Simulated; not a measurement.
# LuRu2B2, a composed functional: a self-consistent calculation at fixed positions

Program: an electronic-structure code (development build), plane waves with its own PAW datasets. The cell is a known structure type with other elements put in, then strained and with its atoms displaced. It was generated, and needn't be a real material.

## Input

Lengths are in Å, energies in eV and positions fractional. Keys for the starting density, mixing and convergence are left out.

```yaml
crystal:
  lattice:
    - [-0.078556, 3.846867, 0.02591]
    - [3.826908, -0.078556, -0.159249]
    - [2.055572, 1.854642, -4.304245]
  atoms:
    - { symbol: Lu, position: [0.012633, 0.974939, 0.977889] }
    - { symbol: Ru, position: [0.729574, 0.255938, 0.510704] }
    - { symbol: Ru, position: [0.258734, 0.753054, 0.518848] }
    - { symbol: B, position: [0.29419, 0.281681, 0.45277] }
    - { symbol: B, position: [0.73592, 0.729183, 0.546525] }
kpoints:
  mp_grid: { grid: [3, 4, 3], shift: [0, 0, 0] }
magnetization:
  spin_polarized: false
scf:
  occupations: { method: fermi_dirac, width: 0.0176 }
hamiltonian:
  pseudopotentials: { kind: paw }
  xc:
    exchange: pbe
    correlation: pbe
    exx: { coeff: 0.234, omega: 0.137 }
basis:
  ecutwfc: 420
```

## Result

The hybrid ran on the mesh above. Its free energy and density were then corrected to a 5×5×4 mesh, by adding the change that a PBE run showed between the two meshes.

- Free energy: -26803.5930 eV per cell, -5360.7186 eV per atom (its zero depends on the PAW datasets)
- Valence electrons: 63
- k-points at the start of the run: 19
- Spin: not polarised

Electrons near each atom are the smooth valence density's integral over a sphere (radii in Å: Lu 1.40, Ru 1.40, B 1.15). The spheres may overlap, only waves up to 11 Å⁻¹ are summed, and the values aren't ionic charges.

| Atom | Electrons |
|---|---|
| Lu 1 | 23.23 |
| Ru 2 | 16.55 |
| Ru 3 | 16.49 |
| B 4 | 4.10 |
| B 5 | 3.96 |

Long-wave Fourier components of the smooth valence density, as its integral over the cell times exp(-iG·r), in electrons:

| h k l | d, Å | Re | Im |
|---|---|---|---|
| 0 0 1 | 4.226 | -8.38 | 5.11 |
| 0 1 1 | 3.591 | 17.2 | 5.57 |
| 1 0 0 | 3.514 | 16.0 | -1.51 |
| 1 0 1 | 3.485 | 20.9 | 1.01 |
| 0 1 0 | 3.372 | 17.4 | 2.87 |
| 1 -1 0 | 2.764 | 0.50 | -5.25 |
| 1 1 1 | 2.655 | 0.79 | 4.60 |
| 1 -1 -1 | 2.389 | 26.9 | -2.89 |
| 0 1 2 | 2.363 | 14.5 | 5.95 |
| 1 1 2 | 2.301 | 25.9 | 2.70 |
| 1 0 -1 | 2.285 | 15.4 | -2.99 |
| 1 0 2 | 2.260 | 12.3 | 2.99 |
| 1 -1 1 | 2.243 | 26.2 | -1.62 |
| 1 1 0 | 2.199 | 25.7 | 1.38 |

This state isn't known to be the ground state.
